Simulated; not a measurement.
# S8Er4Cu4, r2SCAN: a self-consistent calculation at fixed positions

Program: an electronic-structure code (development build), plane waves with its own PAW datasets. The cell is a known structure type with other elements put in, at an estimated volume. It was generated, and needn't be a real material.

## Input

Lengths are in Å, energies in eV and positions fractional. Keys for the starting density, mixing and convergence are left out.

```yaml
crystal:
  lattice:
    - [13.522303, 0.0, 0.0]
    - [0.0, 4.008414, 0.0]
    - [0.0, 0.0, 6.319729]
  atoms:
    - { symbol: S, position: [0.2935, 0.25, 0.2308] }
    - { symbol: S, position: [0.2065, 0.75, 0.7308] }
    - { symbol: S, position: [0.7935, 0.25, 0.2692] }
    - { symbol: S, position: [0.7065, 0.75, 0.7692] }
    - { symbol: S, position: [0.4622, 0.25, 0.759] }
    - { symbol: S, position: [0.0378, 0.75, 0.259] }
    - { symbol: S, position: [0.9622, 0.25, 0.741] }
    - { symbol: S, position: [0.5378, 0.75, 0.241] }
    - { symbol: Er, position: [0.13466, 0.25, 0.49264] }
    - { symbol: Er, position: [0.36534, 0.75, 0.99264] }
    - { symbol: Er, position: [0.63466, 0.25, 0.00736] }
    - { symbol: Er, position: [0.86534, 0.75, 0.50736] }
    - { symbol: Cu, position: [0.4478, 0.25, 0.3885] }
    - { symbol: Cu, position: [0.0522, 0.75, 0.8885] }
    - { symbol: Cu, position: [0.9478, 0.25, 0.1115] }
    - { symbol: Cu, position: [0.5522, 0.75, 0.6115] }
kpoints:
  mp_grid: { grid: [2, 5, 3], shift: [0.5, 0.0, 0.0] }
magnetization:
  spin_polarized: false
scf:
  occupations: { method: fermi_dirac }
  lower_state_search: standard
hamiltonian:
  pseudopotentials: { kind: paw }
  xc: r2scan
basis:
  ecutwfc: 500
```

## Result

- Free energy: -82181.3304 eV per cell, -5136.3332 eV per atom (its zero depends on the PAW datasets)
- Energy extrapolated to zero smearing: -82180.5688 eV per cell
- Valence electrons: 212
- k-points at the start of the run: 15 (the crystal's symmetry wasn't imposed)
- Spin: not polarised

Electrons near each atom are the smooth valence density's integral over a sphere (radii in Å: S 1.32, Er 1.40, Cu 1.40). The spheres may overlap, only waves up to 11 Å⁻¹ are summed, and the values aren't ionic charges.

| Atom | Electrons |
|---|---|
| S 1 | 5.43 |
| S 2 | 5.43 |
| S 3 | 5.43 |
| S 4 | 5.43 |
| S 5 | 5.44 |
| S 6 | 5.44 |
| S 7 | 5.44 |
| S 8 | 5.44 |
| Er 9 | 19.92 |
| Er 10 | 19.92 |
| Er 11 | 19.92 |
| Er 12 | 19.92 |
| Cu 13 | 18.48 |
| Cu 14 | 18.48 |
| Cu 15 | 18.48 |
| Cu 16 | 18.48 |

Long-wave Fourier components of the smooth valence density, as the integral over the cell of the density times exp(-iG·r), in electrons:

| h k l | d, Å | Re | Im |
|---|---|---|---|
| 2 0 0 | 6.761 | 47.4 | 0.00 |
| 1 0 1 | 5.725 | -1.60 | 0.00 |
| 1 0 -1 | 5.725 | -1.60 | 0.00 |
| 2 0 1 | 4.617 | 24.3 | 0.00 |
| 2 0 -1 | 4.617 | -24.3 | 0.00 |
| 3 0 1 | 3.670 | 80.4 | 0.00 |
| 3 0 -1 | 3.670 | 80.4 | 0.00 |
| 2 1 0 | 3.448 | -11.9 | 0.00 |
| 2 -1 0 | 3.448 | 11.9 | 0.00 |
| 0 1 1 | 3.385 | -42.2 | 0.00 |
| 0 1 -1 | 3.385 | 42.2 | 0.00 |
| 4 0 0 | 3.381 | -31.5 | 0.00 |
| 1 1 1 | 3.284 | 58.9 | 0.00 |
| 1 1 -1 | 3.284 | 58.9 | 0.00 |

This state isn't known to be the ground state. Spin polarisation was switched off, and a magnetic state may lie much lower.
